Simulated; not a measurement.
# Sm2Al4Ga4, PBE: a self-consistent calculation at fixed positions

Program: an electronic-structure code (development build), plane waves with its own PAW datasets. The cell is disordered. It was generated, and needn't be a real material.

## Input

Lengths are in Å, energies in eV and positions fractional. Keys for the starting density, mixing and convergence are left out.

```yaml
crystal:
  lattice:
    - [6.392028, -0.953788, 1.158634]
    - [-0.179835, 5.633425, 1.028951]
    - [0.772754, 0.095745, 6.608934]
  atoms:
    - { symbol: Sm, position: [0.623924, 0.593628, 0.238284] }
    - { symbol: Sm, position: [0.361748, 0.986822, 0.522751] }
    - { symbol: Al, position: [0.101604, 0.035481, 0.032942] }
    - { symbol: Al, position: [0.212624, 0.423113, 0.673354] }
    - { symbol: Al, position: [0.636685, 0.19687, 0.880069] }
    - { symbol: Al, position: [0.91421, 0.393877, 0.491092] }
    - { symbol: Ga, position: [0.853909, 0.953006, 0.438663] }
    - { symbol: Ga, position: [0.909318, 0.665766, 0.767485] }
    - { symbol: Ga, position: [0.496833, 0.606432, 0.827561] }
    - { symbol: Ga, position: [0.08594, 0.483617, 0.068906] }
kpoints:
  mp_grid: { grid: [3, 3, 3], shift: [0.0, 0.5, 0.5] }
magnetization:
  spin_polarized: false
scf:
  occupations: { method: fermi_dirac }
  lower_state_search: "off"
hamiltonian:
  pseudopotentials: { kind: paw }
  xc: pbe
basis:
  ecutwfc: 420
```

## Result

- Free energy: -33762.1580 eV per cell, -3376.2158 eV per atom (its zero depends on the PAW datasets)
- Energy extrapolated to zero smearing: -33761.3271 eV per cell
- Valence electrons: 96
- k-points at the start of the run: 14
- Spin: not polarised

Electrons near each atom are the smooth valence density's integral over a sphere (radii in Å: Sm 1.40, Al 1.40, Ga 1.40). The spheres may overlap, only waves up to 11 Å⁻¹ are summed, and the values aren't ionic charges.

| Atom | Electrons |
|---|---|
| Sm 1 | 13.74 |
| Sm 2 | 13.72 |
| Al 3 | 1.88 |
| Al 4 | 2.25 |
| Al 5 | 1.81 |
| Al 6 | 2.15 |
| Ga 7 | 12.01 |
| Ga 8 | 12.19 |
| Ga 9 | 12.09 |
| Ga 10 | 12.06 |

Long-wave Fourier components of the smooth valence density, as its integral over the cell times exp(-iG·r), in electrons:

| h k l | d, Å | Re | Im |
|---|---|---|---|
| 0 0 1 | 6.187 | -5.30 | 3.98 |
| 1 0 0 | 6.154 | -0.25 | 7.96 |
| 0 1 0 | 5.503 | -13.8 | 23.2 |
| 1 0 1 | 5.298 | 10.3 | -3.26 |
| 0 1 1 | 4.717 | -39.9 | -2.30 |
| 1 -1 0 | 4.606 | 11.2 | -1.10 |
| 1 1 1 | 3.872 | -5.32 | -1.74 |
| 1 0 -1 | 3.795 | -0.65 | -2.80 |
| 1 -1 1 | 3.765 | 5.42 | 3.54 |
| 1 1 0 | 3.734 | -10.4 | -6.47 |
| 0 1 -1 | 3.692 | -23.8 | 1.84 |
| 1 -1 -1 | 3.628 | -9.73 | 11.6 |
| 1 0 2 | 3.209 | -3.76 | -21.6 |
| 2 0 1 | 3.196 | -6.02 | -15.5 |

This state isn't known to be the ground state.
